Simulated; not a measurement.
# B, PBE: a self-consistent calculation at fixed positions

Program: an electronic-structure code (development build), plane waves with its own PAW datasets. The system is an isolated atom, molecule or cluster in a periodic box.

## Input

Lengths are in Å, energies in eV and positions fractional. Keys for the starting density, mixing and convergence are left out.

```yaml
crystal:
  lattice:
    - [11.726389, 0.0, 0.0]
    - [0.0, 11.803212, 0.0]
    - [0.0, 0.0, 11.392284]
  atoms:
    - { symbol: B, position: [0.741062, 0.738937, 0.438356] }
kpoints:
  mp_grid: { grid: [1, 1, 1], shift: [0.0, 0.0, 0.0] }
magnetization:
  spin_polarized: false
scf:
  occupations: { method: fermi_dirac, width: 0.1348 }
  lower_state_search: "off"
hamiltonian:
  pseudopotentials: { kind: paw }
  xc: pbe
basis:
  ecutwfc: 420
```

## Result

- Free energy: -149.5779 eV per cell, -149.5779 eV per atom (its zero depends on the PAW datasets)
- Energy extrapolated to zero smearing: -149.3956 eV per cell
- Valence electrons: 3
- k-points at the start of the run: 1
- Spin: not polarised

Electrons near each atom are the smooth valence density's integral over a sphere (radii in Å: B 1.15). The spheres may overlap, only waves up to 11 Å⁻¹ are summed, and the values aren't ionic charges.

| Atom | Electrons |
|---|---|
| B 1 | 1.88 |

Long-wave Fourier components of the smooth valence density, as its integral over the cell times exp(-iG·r), in electrons:

| h k l | d, Å | Re | Im |
|---|---|---|---|
| 0 1 0 | 11.803 | -0.19 | 2.79 |
| 1 0 0 | 11.726 | -0.16 | 2.79 |
| 0 0 1 | 11.392 | -2.58 | -1.05 |
| 1 1 0 | 8.319 | -2.59 | -0.33 |
| 1 -1 0 | 8.319 | 2.61 | -0.03 |
| 0 1 1 | 8.197 | 1.15 | -2.33 |
| 0 1 -1 | 8.197 | -0.81 | -2.47 |
| 1 0 1 | 8.171 | 1.11 | -2.35 |
| 1 0 -1 | 8.171 | -0.84 | -2.46 |
| 1 1 1 | 6.718 | 2.12 | 1.19 |
| 1 1 -1 | 6.718 | 2.35 | -0.63 |
| 1 -1 1 | 6.718 | -2.26 | -0.89 |
| 1 -1 -1 | 6.718 | -2.24 | 0.95 |
| 0 2 0 | 5.902 | -2.27 | -0.32 |

This state isn't known to be the ground state.
